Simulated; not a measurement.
# Bi2O4Br2Sr2, a composed functional: a self-consistent calculation at fixed positions

Program: an electronic-structure code (development build), plane waves with its own PAW datasets. The cell is strained, with displaced atoms. It was generated, and needn't be a real material.

## Input

Lengths are in Å, energies in eV and positions fractional. Keys for the starting density, mixing and convergence are left out.

```yaml
crystal:
  lattice:
    - [6.142088, -0.013795, 0.057985]
    - [3.086381, -6.255609, -0.161588]
    - [-0.056762, -0.167805, -5.707987]
  atoms:
    - { symbol: Bi, position: [0.069175, 0.831159, 0.73295] }
    - { symbol: Bi, position: [0.874228, 0.194779, 0.21362] }
    - { symbol: O, position: [0.265277, 0.981187, 0.000786] }
    - { symbol: O, position: [0.784236, 0.999685, 0.546613] }
    - { symbol: O, position: [0.744671, 0.972837, 0.029387] }
    - { symbol: O, position: [0.208587, 0.99324, 0.518182] }
    - { symbol: Br, position: [0.719124, 0.494622, 0.722304] }
    - { symbol: Br, position: [0.260674, 0.499045, 0.293048] }
    - { symbol: Sr, position: [0.383365, 0.209438, 0.764633] }
    - { symbol: Sr, position: [0.565623, 0.786927, 0.255475] }
kpoints:
  mp_grid: { grid: [2, 2, 2], shift: [0, 0, 0] }
magnetization:
  spin_polarized: false
scf:
  occupations: { method: fermi_dirac }
hamiltonian:
  pseudopotentials: { kind: paw }
  xc:
    exchange: pbe
    correlation: pbe
    exx: { coeff: 0.206, omega: 0.252 }
basis:
  ecutwfc: 420
```

## Result

The hybrid ran on the mesh above. Its free energy and density were then corrected to a 4×3×3 mesh, by adding the change that a PBE run showed between the two meshes.

- Free energy: -39736.8406 eV per cell, -3973.6841 eV per atom (its zero depends on the PAW datasets)
- Valence electrons: 88
- k-points at the start of the run: 8
- Spin: not polarised

Electrons near each atom are the smooth valence density's integral over a sphere (radii in Å: Bi 1.40, O 0.95, Br 1.40, Sr 1.40). The spheres may overlap, only waves up to 11 Å⁻¹ are summed, and the values aren't ionic charges.

| Atom | Electrons |
|---|---|
| Bi 1 | 13.06 |
| Bi 2 | 12.46 |
| O 3 | 5.63 |
| O 4 | 5.76 |
| O 5 | 5.60 |
| O 6 | 5.67 |
| Br 7 | 6.11 |
| Br 8 | 6.11 |
| Sr 9 | 8.04 |
| Sr 10 | 8.14 |

Long-wave Fourier components of the smooth valence density, as the integral over the cell of the density times exp(-iG·r), in electrons:

| h k l | d, Å | Re | Im |
|---|---|---|---|
| 0 1 0 | 6.240 | 25.6 | 1.01 |
| 0 0 1 | 5.699 | -0.38 | 1.62 |
| 1 1 0 | 5.522 | 13.0 | 0.25 |
| 1 0 0 | 5.498 | 7.08 | 1.28 |
| 0 1 1 | 4.340 | -3.29 | 0.19 |
| 0 1 -1 | 4.088 | 8.10 | -5.16 |
| 1 0 -1 | 4.047 | -11.8 | -1.23 |
| 1 1 1 | 3.984 | -12.8 | -2.34 |
| 1 1 -1 | 3.949 | 6.85 | -0.86 |
| 1 0 1 | 3.873 | 6.76 | 5.15 |
| 1 2 0 | 3.453 | 3.59 | 0.70 |
| 1 -1 0 | 3.435 | 2.68 | -0.29 |
| 0 2 0 | 3.120 | 5.16 | 4.83 |
| 2 1 0 | 3.071 | 12.7 | 6.90 |

This state isn't known to be the ground state.
